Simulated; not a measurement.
# Se4ZnIn2, r2SCAN0: a self-consistent calculation at fixed positions

Program: an electronic-structure code (development build), plane waves with its own PAW datasets. The cell is a known structure type with other elements put in, at an estimated volume. It was generated, and needn't be a real material.

## Input

Lengths are in Å, energies in eV and positions fractional. Keys for the starting density, mixing and convergence are left out.

```yaml
crystal:
  lattice:
    - [4.014938, 0.0, 0.0]
    - [-2.007469, 3.477041, 0.0]
    - [-2.007469, 1.159014, 12.88256]
  atoms:
    - { symbol: Se, position: [0.459, 0.541, 0.377] }
    - { symbol: Se, position: [0.294, 0.706, 0.882] }
    - { symbol: Se, position: [0.872, 0.128, 0.616] }
    - { symbol: Se, position: [0.04, 0.96, 0.12] }
    - { symbol: Zn, position: [0.396, 0.604, 0.188] }
    - { symbol: In, position: [0.166, 0.834, 0.498] }
    - { symbol: In, position: [0.937, 0.063, 0.811] }
kpoints:
  mp_grid: { grid: [3, 3, 1], shift: [0, 0, 0] }
magnetization:
  spin_polarized: false
scf:
  occupations: { method: fermi_dirac }
hamiltonian:
  pseudopotentials: { kind: paw }
  xc: r2scan0
basis:
  ecutwfc: 500
```

## Result

The hybrid ran on the mesh above. Its free energy and density were then corrected to a 5×5×2 mesh, by adding the change that an r2SCAN run showed between the two meshes.

- Free energy: -36461.6961 eV per cell, -5208.8137 eV per atom (its zero depends on the PAW datasets)
- Valence electrons: 102
- k-points at the start of the run: 4
- Spin: not polarised

Electrons near each atom are the smooth valence density's integral over a sphere (radii in Å: Se 1.40, Zn 1.40, In 1.40). The spheres may overlap, only waves up to 11 Å⁻¹ are summed, and the values aren't ionic charges.

| Atom | Electrons |
|---|---|
| Se 1 | 15.01 |
| Se 2 | 15.16 |
| Se 3 | 15.13 |
| Se 4 | 15.08 |
| Zn 5 | 11.25 |
| In 6 | 11.26 |
| In 7 | 11.63 |

Long-wave Fourier components of the smooth valence density, as the integral over the cell of the density times exp(-iG·r), in electrons:

| h k l | d, Å | Re | Im |
|---|---|---|---|
| 0 0 1 | 12.883 | -3.25 | -0.20 |
| 0 0 2 | 6.441 | -0.37 | 0.15 |
| 0 0 3 | 4.294 | -27.1 | 0.71 |
| 0 1 0 | 3.463 | 9.92 | 18.4 |
| 1 0 0 | 3.463 | 9.92 | -18.4 |
| 1 -1 -1 | 3.463 | 9.91 | 18.4 |
| 0 1 1 | 3.422 | 14.2 | 25.4 |
| 1 0 -1 | 3.422 | 14.2 | -25.4 |
| 1 -1 0 | 3.422 | 14.2 | 25.4 |
| 1 0 1 | 3.272 | -5.96 | 8.34 |
| 1 -1 -2 | 3.272 | -5.96 | -8.35 |
| 0 1 -1 | 3.272 | -5.96 | -8.34 |
| 0 0 4 | 3.221 | -36.6 | -0.23 |
| 1 0 -2 | 3.171 | -8.81 | 17.3 |

This state isn't known to be the ground state.
